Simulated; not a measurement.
# Br, r2SCAN: a self-consistent calculation at fixed positions

Program: an electronic-structure code (development build), plane waves with its own PAW datasets. The system is an isolated atom, molecule or cluster in a periodic box.

## Input

Lengths are in Å, energies in eV and positions fractional. Keys for the starting density, mixing and convergence are left out.

```yaml
crystal:
  lattice:
    - [11.564948, 0.0, 0.0]
    - [0.0, 10.57728, 0.0]
    - [0.0, 0.0, 10.452206]
  atoms:
    - { symbol: Br, position: [0.823803, 0.181283, 0.906978] }
kpoints:
  mp_grid: { grid: [1, 1, 1], shift: [0.0, 0.0, 0.0] }
magnetization:
  spin_polarized: false
scf:
  occupations: { method: gaussian, width: 0.0323 }
  lower_state_search: "off"
hamiltonian:
  pseudopotentials: { kind: paw }
  xc: r2scan
basis:
  ecutwfc: 500
```

## Result

- Free energy: -2791.0435 eV per cell, -2791.0435 eV per atom (its zero depends on the PAW datasets)
- Energy extrapolated to zero smearing: -2791.0264 eV per cell
- Valence electrons: 7
- k-points at the start of the run: 1
- Spin: not polarised

Electrons near each atom are the smooth valence density's integral over a sphere (radii in Å: Br 1.40). The spheres may overlap, only waves up to 11 Å⁻¹ are summed, and the values aren't ionic charges.

| Atom | Electrons |
|---|---|
| Br 1 | 5.72 |

Long-wave Fourier components of the smooth valence density, as its integral over the cell times exp(-iG·r), in electrons:

| h k l | d, Å | Re | Im |
|---|---|---|---|
| 1 0 0 | 11.565 | 2.94 | 5.88 |
| 0 1 0 | 10.577 | 2.72 | -5.89 |
| 0 0 1 | 10.452 | 5.40 | 3.57 |
| 1 1 0 | 7.805 | 6.09 | -0.20 |
| 1 -1 0 | 7.805 | -3.81 | 4.76 |
| 1 0 1 | 7.755 | -0.73 | 6.04 |
| 1 0 -1 | 7.755 | 5.27 | 3.04 |
| 0 1 1 | 7.435 | 5.11 | -3.16 |
| 0 1 -1 | 7.435 | -0.91 | -5.94 |
| 1 1 1 | 6.254 | 4.80 | 2.96 |
| 1 1 -1 | 6.254 | 4.60 | -3.26 |
| 1 -1 1 | 6.254 | -5.38 | 1.73 |
| 1 -1 -1 | 6.254 | -0.51 | 5.62 |
| 2 0 0 | 5.782 | -3.27 | 4.35 |

This state isn't known to be the ground state.
